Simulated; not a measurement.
# Eu2P4Mn4, a composed functional: a self-consistent calculation at fixed positions

Program: an electronic-structure code (development build), plane waves with its own PAW datasets. The cell is a slab in vacuum. It was generated, and needn't be a real material.

## Input

Lengths are in Å, energies in eV and positions fractional. Keys for the starting density, mixing and convergence are left out.

```yaml
crystal:
  lattice:
    - [7.086269, 0.0, 0.0]
    - [0.180611, 4.194758, 0.0]
    - [0.0, 0.0, 19.106944]
  atoms:
    - { symbol: Eu, position: [0.972238, 0.384775, 0.149264] }
    - { symbol: Eu, position: [0.967644, 0.897998, 0.339281] }
    - { symbol: P, position: [0.270191, 0.431907, 0.045526] }
    - { symbol: P, position: [0.240508, 0.860452, 0.22431] }
    - { symbol: P, position: [0.730148, 0.897431, 0.089319] }
    - { symbol: P, position: [0.729871, 0.427279, 0.287809] }
    - { symbol: Mn, position: [0.622857, 0.436183, 0.037708] }
    - { symbol: Mn, position: [0.603775, 0.934693, 0.216123] }
    - { symbol: Mn, position: [0.370871, 0.912401, 0.090137] }
    - { symbol: Mn, position: [0.386035, 0.414715, 0.283223] }
kpoints:
  mp_grid: { grid: [3, 4, 1], shift: [0.0, 0.5, 0.0] }
magnetization:
  spin_polarized: false
scf:
  occupations: { method: fermi_dirac, width: 0.0725 }
  lower_state_search: "off"
hamiltonian:
  pseudopotentials: { kind: paw }
  xc: { exchange: { pbe: 0.56, b88: 0.44 }, correlation: lda }
basis:
  ecutwfc: 420
```

## Result

- Free energy: -36493.0589 eV per cell, -3649.3059 eV per atom (its zero depends on the PAW datasets)
- Energy extrapolated to zero smearing: -36492.6234 eV per cell
- Valence electrons: 114
- k-points at the start of the run: 6
- Spin: not polarised

Electrons near each atom are the smooth valence density's integral over a sphere (radii in Å: Eu 1.40, P 1.39, Mn 1.40). The spheres may overlap, only waves up to 11 Å⁻¹ are summed, and the values aren't ionic charges.

| Atom | Electrons |
|---|---|
| Eu 1 | 14.71 |
| Eu 2 | 14.76 |
| P 3 | 4.48 |
| P 4 | 4.49 |
| P 5 | 4.61 |
| P 6 | 4.52 |
| Mn 7 | 14.24 |
| Mn 8 | 14.15 |
| Mn 9 | 14.34 |
| Mn 10 | 14.18 |

Long-wave Fourier components of the smooth valence density, as its integral over the cell times exp(-iG·r), in electrons:

| h k l | d, Å | Re | Im |
|---|---|---|---|
| 0 0 1 | 19.107 | 36.6 | -81.6 |
| 0 0 2 | 9.553 | -21.7 | -26.4 |
| 1 0 0 | 7.080 | -13.2 | 4.41 |
| 1 0 1 | 6.639 | -15.6 | 7.50 |
| 1 0 -1 | 6.639 | -19.2 | -2.84 |
| 0 0 3 | 6.369 | 12.2 | -6.98 |
| 1 0 2 | 5.688 | -3.48 | 13.9 |
| 1 0 -2 | 5.688 | -4.75 | -11.1 |
| 0 0 4 | 4.777 | 1.36 | -29.6 |
| 1 0 3 | 4.735 | -5.79 | -5.91 |
| 1 0 -3 | 4.735 | -4.85 | 6.03 |
| 0 1 0 | 4.195 | -0.72 | 1.03 |
| 0 1 1 | 4.097 | -5.42 | -8.51 |
| 0 1 -1 | 4.097 | -9.76 | -0.22 |

This state isn't known to be the ground state.
